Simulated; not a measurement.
# InLu3N, HSE06 with spin-orbit coupling: a self-consistent calculation at fixed positions

Program: an electronic-structure code (development build), plane waves with its own PAW datasets. The cell is strained, with displaced atoms. It was generated, and needn't be a real material.

## Input

Lengths are in Å, energies in eV and positions fractional. Keys for the starting density, mixing and convergence are left out.

```yaml
crystal:
  lattice:
    - [4.636242, 0.01318, 0.075374]
    - [0.01318, 4.683392, -0.023032]
    - [0.075374, -0.023032, 4.643791]
  atoms:
    - { symbol: In, position: [0.005128, 0.00596, 0.005932] }
    - { symbol: Lu, position: [0.505789, 0.50897, 0.000242] }
    - { symbol: Lu, position: [0.006839, 0.505997, 0.494493] }
    - { symbol: Lu, position: [0.503473, 0.007742, 0.49764] }
    - { symbol: "N", position: [0.494187, 0.503761, 0.488357] }
kpoints:
  mp_grid: { grid: [2, 2, 2], shift: [0, 0, 0] }
magnetization:
  noncollinear: true
  spin_orbit: true
scf:
  occupations: { method: fermi_dirac }
hamiltonian:
  pseudopotentials: { kind: paw_fr }
  xc: hse06
basis:
  ecutwfc: 420
```

## Result

The hybrid ran on the mesh above. Its free energy and density were then corrected to a 4×4×4 mesh, by adding the change that a PBE run showed between the two meshes.

- Free energy: -50189.4181 eV per cell, -10037.8836 eV per atom (its zero depends on the PAW datasets)
- Valence electrons: 93
- k-points at the start of the run: 8
- Spin: spinor wavefunctions, with every site's spin moment under 0.01 μB

Electrons near each atom are the smooth valence density's integral over a sphere (radii in Å: In 1.40, Lu 1.40, N 1.02). The spheres may overlap, only waves up to 11 Å⁻¹ are summed, and the values aren't ionic charges.

| Atom | Electrons |
|---|---|
| In 1 | 11.61 |
| Lu 2 | 23.01 |
| Lu 3 | 23.01 |
| Lu 4 | 22.99 |
| N 5 | 4.96 |

Long-wave Fourier components of the smooth valence density, as its integral over the cell times exp(-iG·r), in electrons:

| h k l | d, Å | Re | Im |
|---|---|---|---|
| 0 1 0 | 4.683 | -15.0 | 0.67 |
| 0 0 1 | 4.642 | -15.0 | -1.77 |
| 1 0 0 | 4.634 | -15.0 | -0.17 |
| 1 0 1 | 3.334 | -6.15 | 0.56 |
| 0 1 -1 | 3.313 | -6.11 | 0.47 |
| 1 1 0 | 3.304 | -6.11 | 0.54 |
| 1 -1 0 | 3.284 | -6.12 | 0.24 |
| 0 1 1 | 3.280 | -6.10 | 1.18 |
| 1 0 -1 | 3.228 | -6.09 | 1.26 |
| 1 -1 1 | 2.720 | 52.2 | 0.79 |
| 1 1 1 | 2.712 | 51.9 | -4.18 |
| 1 1 -1 | 2.671 | 51.3 | -4.68 |
| 1 -1 -1 | 2.644 | 51.1 | 0.22 |
| 0 2 0 | 2.342 | 51.8 | -4.69 |

This state isn't known to be the ground state.
